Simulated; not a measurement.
# BaTiO3, HSE06: a self-consistent calculation at fixed positions

Program: an electronic-structure code (development build), plane waves with its own PAW datasets. The cell matches entry 9016152 of the Crystallography Open Database, at 1.000 times its volume per atom.

## Input

Lengths are in Å, energies in eV and positions fractional. Keys for the starting density, mixing and convergence are left out.

```yaml
crystal:
  lattice:
    - [4.00468054, 0.0, 0.0]
    - [0.01139137, 4.00466054, 0.0]
    - [0.01139137, 0.01136136, 4.00465054]
  atoms:
    - { symbol: Ba, position: [0.0, 0.0, 0.0] }
    - { symbol: Ti, position: [0.4845, 0.4845, 0.4845], spin: 1.0 }
    - { symbol: O, position: [0.5086, 0.5086, 0.0175] }
    - { symbol: O, position: [0.0175, 0.5086, 0.5086] }
    - { symbol: O, position: [0.5086, 0.0175, 0.5086] }
kpoints:
  mp_grid: { grid: [3, 3, 3], shift: [0, 0, 0] }
magnetization:
  spin_polarized: true
scf:
  occupations: { method: gaussian, width: 0.0372 }
hamiltonian:
  pseudopotentials: { kind: paw }
  xc: hse06
basis:
  ecutwfc: 420
```

## Result

The hybrid ran on the mesh above. Its free energy and density were then corrected to a 5×5×5 mesh, by adding the change that a PBE run showed between the two meshes.

- Free energy: -10163.5095 eV per cell, -2032.7019 eV per atom (its zero depends on the PAW datasets)
- Valence electrons: 40
- k-points at the start of the run: 6
- Spin: collinear, with every site's spin moment under 0.01 μB

Electrons near each atom are the smooth valence density's integral over a sphere (radii in Å: Ba 1.40, Ti 1.40, O 0.95). The spheres may overlap, only waves up to 11 Å⁻¹ are summed, and the values aren't ionic charges.

| Atom | Electrons |
|---|---|
| Ba 1 | 7.43 |
| Ti 2 | 11.84 |
| O 3 | 5.76 |
| O 4 | 5.76 |
| O 5 | 5.76 |

Long-wave Fourier components of the smooth valence density, as its integral over the cell times exp(-iG·r), in electrons:

| h k l | d, Å | Re | Im |
|---|---|---|---|
| 0 0 1 | 4.005 | -8.47 | -0.87 |
| 0 1 0 | 4.005 | -8.47 | -0.87 |
| 1 0 0 | 4.005 | -8.47 | -0.87 |
| 0 1 1 | 2.836 | 5.43 | 2.33 |
| 1 0 1 | 2.836 | 5.43 | 2.33 |
| 1 1 0 | 2.836 | 5.43 | 2.33 |
| 0 1 -1 | 2.828 | 5.44 | 0.00 |
| 1 0 -1 | 2.828 | 5.44 | 0.00 |
| 1 -1 0 | 2.828 | 5.44 | 0.00 |
| 1 1 1 | 2.319 | 7.16 | -4.07 |
| 1 1 -1 | 2.310 | 7.13 | -1.36 |
| 1 -1 1 | 2.310 | 7.13 | -1.36 |
| 1 -1 -1 | 2.310 | 7.13 | 1.36 |
| 0 0 2 | 2.002 | 14.6 | -0.44 |

This state isn't known to be the ground state. A hybrid can settle in a wrong state on a partly filled d or f shell, so these values are doubtful.
